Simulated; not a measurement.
# O6B2Dy2, r2SCAN +U: a self-consistent calculation at fixed positions

Program: an electronic-structure code (development build), plane waves with its own PAW datasets. The cell is a known structure type with other elements put in, at an estimated volume. It was generated, and needn't be a real material.

## Input

Lengths are in Å, energies in eV and positions fractional. Keys for the starting density, mixing and convergence are left out.

```yaml
crystal:
  lattice:
    - [2.066481, 3.579249, 0.0]
    - [-2.066481, 3.579249, 0.0]
    - [0.0, 0.0, 8.628665]
  symmetry: { detect: false, time_reversal: true }
  atoms:
    - { symbol: O, position: [0.148, 0.148, 0.25] }
    - { symbol: O, position: [0.852, 0.296, 0.75] }
    - { symbol: O, position: [0.704, 0.148, 0.25] }
    - { symbol: O, position: [0.852, 0.852, 0.75] }
    - { symbol: O, position: [0.148, 0.704, 0.25] }
    - { symbol: O, position: [0.296, 0.852, 0.75] }
    - { symbol: B, position: [0.3333, 0.3334, 0.25] }
    - { symbol: B, position: [0.6666, 0.6667, 0.75] }
    - { symbol: Dy, position: [0.0, 0.0, 0.0] }
    - { symbol: Dy, position: [0.0, 0.0, 0.5] }
kpoints:
  mp_grid: { grid: [5, 5, 2], shift: [0.0, 0.0, 0.0] }
magnetization:
  spin_polarized: false
scf:
  occupations: { method: fermi_dirac }
hamiltonian:
  pseudopotentials: { kind: paw }
  xc: r2scan
  hubbard:
    projectors: all-electron-ortho-atomic
    sites: [{ species: Dy, l: f, u_eff: 3.9 }]
basis:
  ecutwfc: 500
```

## Result

- Free energy: -24944.4829 eV per cell, -2494.4483 eV per atom (its zero depends on the PAW datasets)
- Energy extrapolated to zero smearing: -24944.3374 eV per cell
- Valence electrons: 82
- k-points at the start of the run: 26
- Spin: not polarised

Electrons near each atom are the smooth valence density's integral over a sphere (radii in Å: O 0.95, B 1.15, Dy 1.40). The spheres may overlap, only waves up to 11 Å⁻¹ are summed, and the values aren't ionic charges.

| Atom | Electrons |
|---|---|
| O 1 | 5.94 |
| O 2 | 5.94 |
| O 3 | 5.94 |
| O 4 | 5.94 |
| O 5 | 5.94 |
| O 6 | 5.94 |
| B 7 | 6.09 |
| B 8 | 6.09 |
| Dy 9 | 17.89 |
| Dy 10 | 17.89 |

Eigenvalues of the Hubbard occupation matrices (for one spin):

- Dy 9 4f: 0.01 0.01 0.81 1.00 1.00 1.00 1.00
- Dy 10 4f: 0.01 0.01 0.81 1.00 1.00 1.00 1.00

Long-wave Fourier components of the smooth valence density, as its integral over the cell times exp(-iG·r), in electrons:

| h k l | d, Å | Re | Im |
|---|---|---|---|
| 0 0 2 | 4.314 | -4.97 | 0.00 |
| 1 0 0 | 3.579 | 35.7 | 0.00 |
| 0 1 0 | 3.579 | 35.8 | 0.00 |
| 1 1 0 | 3.579 | 35.8 | 0.00 |
| 1 0 1 | 3.306 | -8.58 | 0.00 |
| 1 0 -1 | 3.306 | 8.58 | 0.00 |
| 0 1 1 | 3.306 | -8.60 | 0.00 |
| 0 1 -1 | 3.306 | 8.55 | 0.00 |
| 1 1 1 | 3.306 | 8.60 | 0.00 |
| 1 1 -1 | 3.306 | -8.55 | 0.00 |
| 1 0 2 | 2.755 | 17.5 | 0.00 |
| 1 0 -2 | 2.755 | 17.5 | 0.00 |
| 0 1 2 | 2.755 | 17.5 | 0.00 |
| 0 1 -2 | 2.755 | 17.5 | 0.00 |

This state isn't known to be the ground state.
